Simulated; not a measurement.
# CdTiO3, a composed functional: a self-consistent calculation at fixed positions

Program: an electronic-structure code (development build), plane waves with its own PAW datasets. The cell is strained, with displaced atoms. It was generated, and needn't be a real material.

## Input

Lengths are in Å, energies in eV and positions fractional. Keys for the starting density, mixing and convergence are left out.

```yaml
crystal:
  lattice:
    - [3.735123, 0.010256, 0.016617]
    - [0.010256, 3.746877, -0.005032]
    - [0.016617, -0.005032, 3.740129]
  atoms:
    - { symbol: Cd, position: [0.999042, 0.986821, 0.007058] }
    - { symbol: Ti, position: [0.497978, 0.485363, 0.491286], spin: 1.0 }
    - { symbol: O, position: [0.001162, 0.99593, 0.497532] }
    - { symbol: O, position: [0.492958, 0.986171, 0.998078] }
    - { symbol: O, position: [0.00376, 0.5011, 0.994913] }
kpoints:
  mp_grid: { grid: [3, 3, 3], shift: [0, 0, 0] }
magnetization:
  spin_polarized: true
scf:
  occupations: { method: fermi_dirac }
hamiltonian:
  pseudopotentials: { kind: paw }
  xc: { preset: r2scan0, exx: 0.114 }
basis:
  ecutwfc: 500
```

## Result

The hybrid ran on the mesh above. Its free energy and density were then corrected to a 5×5×5 mesh, by adding the change that an r2SCAN run showed between the two meshes.

- Free energy: -12469.6826 eV per cell, -2493.9365 eV per atom (its zero depends on the PAW datasets)
- Valence electrons: 50
- k-points at the start of the run: 14
- Spin: collinear
- Total spin moment of the cell: about 1.5 μB

Electrons near each atom are the smooth valence density's integral over a sphere (radii in Å: Cd 1.40, Ti 1.40, O 0.95). The spheres may overlap, only waves up to 11 Å⁻¹ are summed, and the values aren't ionic charges. The spin moments are the program's own, from other spheres that don't overlap.

| Atom | Electrons | Spin moment, μB |
|---|---|---|
| Cd 1 | 20.91 | 0.04 |
| Ti 2 | 10.31 | 1.64 |
| O 3 | 5.85 | 0.05 |
| O 4 | 5.85 | 0.03 |
| O 5 | 5.85 | 0.06 |

Long-wave Fourier components of the smooth valence density, as the integral over the cell of the density times exp(-iG·r), in electrons:

| h k l | d, Å | Re | Im |
|---|---|---|---|
| 0 1 0 | 3.747 | 11.8 | 1.07 |
| 0 0 1 | 3.740 | 11.8 | -0.98 |
| 1 0 0 | 3.735 | 11.8 | -0.40 |
| 1 0 1 | 2.655 | 14.6 | -0.25 |
| 1 1 0 | 2.652 | 14.6 | 1.43 |
| 0 1 -1 | 2.651 | 14.5 | 2.22 |
| 0 1 1 | 2.643 | 14.5 | 1.56 |
| 1 -1 0 | 2.638 | 14.5 | -1.33 |
| 1 0 -1 | 2.631 | 14.5 | 0.07 |
| 1 1 1 | 2.168 | -5.28 | -1.01 |
| 1 -1 1 | 2.164 | -5.42 | -0.98 |
| 1 1 -1 | 2.159 | -5.39 | 0.87 |
| 1 -1 -1 | 2.147 | -5.24 | 0.90 |
| 0 2 0 | 1.873 | 21.2 | 2.82 |

This state isn't known to be the ground state. The atoms' spin moments are those before the correction to the finer mesh. A hybrid can settle in a wrong state on a partly filled d or f shell, so these values are doubtful.
